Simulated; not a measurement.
# Sn2Eu2Pd2, PBE: a self-consistent calculation at fixed positions

Program: an electronic-structure code (development build), plane waves with its own PAW datasets. The cell is disordered. It was generated, and needn't be a real material.

## Input

Lengths are in Å, energies in eV and positions fractional. Keys for the starting density, mixing and convergence are left out.

```yaml
crystal:
  lattice:
    - [5.716045, -0.024802, -1.313675]
    - [0.953943, 5.76862, -0.98056]
    - [0.927473, 0.079014, 4.954353]
  atoms:
    - { symbol: Sn, position: [0.014408, 0.108379, 0.929736] }
    - { symbol: Sn, position: [0.574122, 0.703975, 0.52931] }
    - { symbol: Eu, position: [0.300568, 0.493521, 0.915435] }
    - { symbol: Eu, position: [0.04633, 0.819593, 0.405399] }
    - { symbol: Pd, position: [0.619012, 0.163031, 0.567605] }
    - { symbol: Pd, position: [0.994036, 0.336443, 0.431099] }
kpoints:
  mp_grid: { grid: [3, 3, 4], shift: [0.5, 0.0, 0.0] }
magnetization:
  spin_polarized: false
scf:
  occupations: { method: fermi_dirac }
  lower_state_search: "off"
hamiltonian:
  pseudopotentials: { kind: paw }
  xc: pbe
basis:
  ecutwfc: 420
```

## Result

- Free energy: -43515.3463 eV per cell, -7252.5577 eV per atom (its zero depends on the PAW datasets)
- Energy extrapolated to zero smearing: -43514.5169 eV per cell
- Valence electrons: 98
- k-points at the start of the run: 19
- Spin: not polarised

Electrons near each atom are the smooth valence density's integral over a sphere (radii in Å: Sn 1.40, Eu 1.40, Pd 1.40). The spheres may overlap, only waves up to 11 Å⁻¹ are summed, and the values aren't ionic charges.

| Atom | Electrons |
|---|---|
| Sn 1 | 12.29 |
| Sn 2 | 12.26 |
| Eu 3 | 14.77 |
| Eu 4 | 14.89 |
| Pd 5 | 17.17 |
| Pd 6 | 17.23 |

Long-wave Fourier components of the smooth valence density, as the integral over the cell of the density times exp(-iG·r), in electrons:

| h k l | d, Å | Re | Im |
|---|---|---|---|
| 0 1 0 | 5.784 | -2.20 | -11.1 |
| 1 0 0 | 5.758 | 14.6 | -1.80 |
| 0 0 1 | 5.005 | -28.3 | 6.05 |
| 1 1 0 | 4.524 | 13.5 | 5.21 |
| 0 1 -1 | 4.014 | -11.6 | -2.80 |
| 1 0 -1 | 3.813 | 2.20 | -5.34 |
| 1 -1 0 | 3.746 | -0.20 | 19.4 |
| 1 0 1 | 3.742 | 1.46 | -35.5 |
| 0 1 1 | 3.591 | 2.38 | -2.24 |
| 1 1 -1 | 3.542 | 13.9 | 0.33 |
| 1 1 1 | 3.197 | 0.85 | 7.32 |
| 1 -1 1 | 3.090 | 11.1 | 11.2 |
| 1 -1 -1 | 2.916 | 25.2 | 4.86 |
| 0 2 0 | 2.892 | -12.0 | -4.11 |

This state isn't known to be the ground state. Spin polarisation was switched off, and a magnetic state may lie much lower.
